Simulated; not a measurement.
# Se6P2Ag2, HSE06: a self-consistent calculation at fixed positions

Program: an electronic-structure code (development build), plane waves with its own PAW datasets. The cell is a known structure type with other elements put in, then strained and with its atoms displaced. It was generated, and needn't be a real material.

## Input

Lengths are in Å, energies in eV and positions fractional. Keys for the starting density, mixing and convergence are left out.

```yaml
crystal:
  lattice:
    - [5.835875, 3.663904, -0.004051]
    - [5.821875, -3.641477, 0.11597]
    - [1.571687, -3.557159, -5.52192]
  atoms:
    - { symbol: Se, position: [0.206773, 0.118059, 0.080418] }
    - { symbol: Se, position: [0.792558, 0.837213, 0.933114] }
    - { symbol: P, position: [0.367847, 0.914354, 0.406198] }
    - { symbol: P, position: [0.64418, 0.049731, 0.602105] }
    - { symbol: Se, position: [0.247408, 0.222814, 0.504838] }
    - { symbol: Se, position: [0.725149, 0.76946, 0.507291] }
    - { symbol: Se, position: [0.273011, 0.653115, 0.637135] }
    - { symbol: Se, position: [0.683301, 0.332299, 0.365078] }
    - { symbol: Ag, position: [0.264165, 0.781768, 0.976043] }
    - { symbol: Ag, position: [0.692973, 0.28278, 0.008564] }
kpoints:
  mp_grid: { grid: [2, 2, 2], shift: [0, 0, 0] }
magnetization:
  spin_polarized: false
scf:
  occupations: { method: methfessel_paxton, width: 0.0233 }
hamiltonian:
  pseudopotentials: { kind: paw }
  xc: hse06
basis:
  ecutwfc: 420
```

## Result

The hybrid ran on the mesh above. Its free energy and density were then corrected to a 3×4×3 mesh, by adding the change that a PBE run showed between the two meshes.

- Free energy: -49520.5049 eV per cell, -4952.0505 eV per atom (its zero depends on the PAW datasets)
- Valence electrons: 144
- k-points at the start of the run: 8
- Spin: not polarised

Electrons near each atom are the smooth valence density's integral over a sphere (radii in Å: Se 1.40, P 1.39, Ag 1.40). The spheres may overlap, only waves up to 11 Å⁻¹ are summed, and the values aren't ionic charges.

| Atom | Electrons |
|---|---|
| Se 1 | 15.57 |
| Se 2 | 15.50 |
| P 3 | 5.96 |
| P 4 | 6.08 |
| Se 5 | 15.07 |
| Se 6 | 15.39 |
| Se 7 | 15.14 |
| Se 8 | 15.35 |
| Ag 9 | 17.93 |
| Ag 10 | 17.92 |

Long-wave Fourier components of the smooth valence density, as its integral over the cell times exp(-iG·r), in electrons:

| h k l | d, Å | Re | Im |
|---|---|---|---|
| 1 0 0 | 5.794 | -14.4 | -2.13 |
| 0 1 1 | 5.666 | -13.3 | 0.66 |
| 1 1 0 | 5.624 | 13.3 | -2.79 |
| 0 0 1 | 5.595 | 5.90 | 1.89 |
| 0 1 0 | 5.137 | 12.8 | 2.57 |
| 1 0 -1 | 5.015 | 1.86 | -1.95 |
| 1 1 1 | 4.620 | 10.2 | -5.07 |
| 1 -1 -1 | 3.651 | 3.49 | -10.6 |
| 1 1 -1 | 3.529 | 39.8 | -1.79 |
| 1 0 1 | 3.456 | 15.1 | 2.37 |
| 2 1 0 | 3.432 | -36.4 | -4.16 |
| 1 2 1 | 3.414 | -15.9 | -5.86 |
| 0 1 2 | 3.365 | 13.4 | 0.71 |
| 1 -1 0 | 3.105 | 0.02 | -10.7 |

This state isn't known to be the ground state.
